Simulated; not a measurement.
# Rb3Sn3Rh3, PBE: a self-consistent calculation at fixed positions

Program: an electronic-structure code (development build), plane waves with its own PAW datasets. The cell is a known structure type with other elements put in, then strained and with its atoms displaced. It was generated, and needn't be a real material.

## Input

Lengths are in Å, energies in eV and positions fractional. Keys for the starting density, mixing and convergence are left out.

```yaml
crystal:
  lattice:
    - [4.329496, 7.175682, -0.186114]
    - [-4.034339, 7.005273, -0.029239]
    - [-0.076343, -0.060507, 3.982003]
  atoms:
    - { symbol: Rb, position: [0.398532, 0.589036, 0.98628] }
    - { symbol: Rb, position: [0.589218, 0.003416, 0.009995] }
    - { symbol: Rb, position: [0.000674, 0.404938, 0.990361] }
    - { symbol: Sn, position: [0.729948, 0.267581, 0.513432] }
    - { symbol: Sn, position: [0.275892, 0.998819, 0.498287] }
    - { symbol: Sn, position: [0.020743, 0.717346, 0.502922] }
    - { symbol: Rh, position: [0.343242, 0.322532, 0.509547] }
    - { symbol: Rh, position: [0.67396, 0.655604, 0.509014] }
    - { symbol: Rh, position: [0.002082, 0.996868, 0.02573] }
kpoints:
  mp_grid: { grid: [3, 3, 5], shift: [0.5, 0.5, 0.5] }
magnetization:
  spin_polarized: false
scf:
  occupations: { method: gaussian, width: 0.1395 }
  lower_state_search: "off"
hamiltonian:
  pseudopotentials: { kind: paw }
  xc: pbe
basis:
  ecutwfc: 420
```

## Result

- Free energy: -47079.6105 eV per cell, -5231.0678 eV per atom (its zero depends on the PAW datasets)
- Energy extrapolated to zero smearing: -47079.5675 eV per cell
- Valence electrons: 120
- k-points at the start of the run: 23
- Spin: not polarised

Electrons near each atom are the smooth valence density's integral over a sphere (radii in Å: Rb 1.40, Sn 1.40, Rh 1.40). The spheres may overlap, only waves up to 11 Å⁻¹ are summed, and the values aren't ionic charges.

| Atom | Electrons |
|---|---|
| Rb 1 | 7.57 |
| Rb 2 | 7.57 |
| Rb 3 | 7.57 |
| Sn 4 | 12.13 |
| Sn 5 | 12.13 |
| Sn 6 | 12.13 |
| Rh 7 | 16.04 |
| Rh 8 | 15.98 |
| Rh 9 | 15.99 |

Long-wave Fourier components of the smooth valence density, as its integral over the cell times exp(-iG·r), in electrons:

| h k l | d, Å | Re | Im |
|---|---|---|---|
| 1 0 0 | 7.327 | 3.60 | -1.43 |
| 1 1 0 | 7.084 | 4.75 | 0.71 |
| 0 1 0 | 7.072 | 3.39 | -1.26 |
| 2 1 0 | 4.184 | 22.6 | 10.2 |
| 1 -1 0 | 4.177 | 17.1 | -14.3 |
| 1 2 0 | 4.042 | 19.6 | -9.12 |
| 0 0 1 | 3.979 | -26.2 | 0.78 |
| 2 0 0 | 3.663 | 0.32 | -0.54 |
| 1 0 -1 | 3.568 | 15.0 | 2.41 |
| 2 2 0 | 3.542 | -0.31 | 2.31 |
| 0 2 0 | 3.536 | 0.88 | -2.77 |
| 1 1 -1 | 3.513 | 13.4 | 1.81 |
| 0 1 1 | 3.493 | 14.9 | -2.93 |
| 0 1 -1 | 3.443 | 13.5 | 4.58 |

This state isn't known to be the ground state.
